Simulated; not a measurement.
# Ca2Mn2Bi4Pd, PBE: a self-consistent calculation at fixed positions

Program: an electronic-structure code (development build), plane waves with its own PAW datasets. The cell is a crystal's, with a point defect. It was generated, and needn't be a real material.

## Input

Lengths are in Å, energies in eV and positions fractional. Keys for the starting density, mixing and convergence are left out.

```yaml
crystal:
  lattice:
    - [4.692038, -0.002278, 2.2e-05]
    - [-0.002278, 4.68235, -0.006008]
    - [5.5e-05, -0.014793, 11.488474]
  atoms:
    - { symbol: Ca, position: [0.035504, 0.498217, 0.735934] }
    - { symbol: Ca, position: [0.512272, 0.094081, 0.272711] }
    - { symbol: Mn, position: [0.005573, 0.018965, 0.017526] }
    - { symbol: Mn, position: [0.490351, 0.448189, 0.981973] }
    - { symbol: Bi, position: [0.073399, 0.991065, 0.493793] }
    - { symbol: Bi, position: [0.497566, 0.523612, 0.522881] }
    - { symbol: Bi, position: [0.023223, 0.495555, 0.159882] }
    - { symbol: Bi, position: [0.51008, 0.925406, 0.840693] }
    - { symbol: Pd, position: [0.541599, 0.974755, 0.562652] }
kpoints:
  mp_grid: { grid: [4, 4, 2], shift: [0.5, 0.5, 0.0] }
magnetization:
  spin_polarized: false
scf:
  occupations: { method: fermi_dirac }
  lower_state_search: "off"
hamiltonian:
  pseudopotentials: { kind: paw }
  xc: pbe
basis:
  ecutwfc: 420
```

## Result

- Free energy: -67984.9946 eV per cell, -7553.8883 eV per atom (its zero depends on the PAW datasets)
- Energy extrapolated to zero smearing: -67984.7586 eV per cell
- Valence electrons: 128
- k-points at the start of the run: 16
- Spin: not polarised

Electrons near each atom are the smooth valence density's integral over a sphere (radii in Å: Ca 1.40, Mn 1.40, Bi 1.40, Pd 1.40). The spheres may overlap, only waves up to 11 Å⁻¹ are summed, and the values aren't ionic charges.

| Atom | Electrons |
|---|---|
| Ca 1 | 8.36 |
| Ca 2 | 8.34 |
| Mn 3 | 13.97 |
| Mn 4 | 13.99 |
| Bi 5 | 13.14 |
| Bi 6 | 13.35 |
| Bi 7 | 12.88 |
| Bi 8 | 12.88 |
| Pd 9 | 18.11 |

Long-wave Fourier components of the smooth valence density, as its integral over the cell times exp(-iG·r), in electrons:

| h k l | d, Å | Re | Im |
|---|---|---|---|
| 0 0 1 | 11.488 | -2.25 | 8.24 |
| 0 0 2 | 5.744 | 35.3 | -12.8 |
| 1 0 0 | 4.692 | -15.8 | -4.56 |
| 0 1 0 | 4.682 | 12.8 | -0.45 |
| 1 0 1 | 4.344 | 12.9 | -14.3 |
| 1 0 -1 | 4.344 | 15.6 | 14.1 |
| 0 1 -1 | 4.340 | -4.57 | -11.8 |
| 0 1 1 | 4.332 | -22.6 | -1.60 |
| 0 0 3 | 3.829 | -16.8 | 15.4 |
| 0 1 -2 | 3.634 | 12.7 | -7.71 |
| 1 0 2 | 3.634 | -9.11 | -14.3 |
| 1 0 -2 | 3.634 | -10.4 | 10.9 |
| 0 1 2 | 3.625 | 11.2 | 8.15 |
| 1 -1 0 | 3.316 | -0.89 | 4.66 |

This state isn't known to be the ground state.
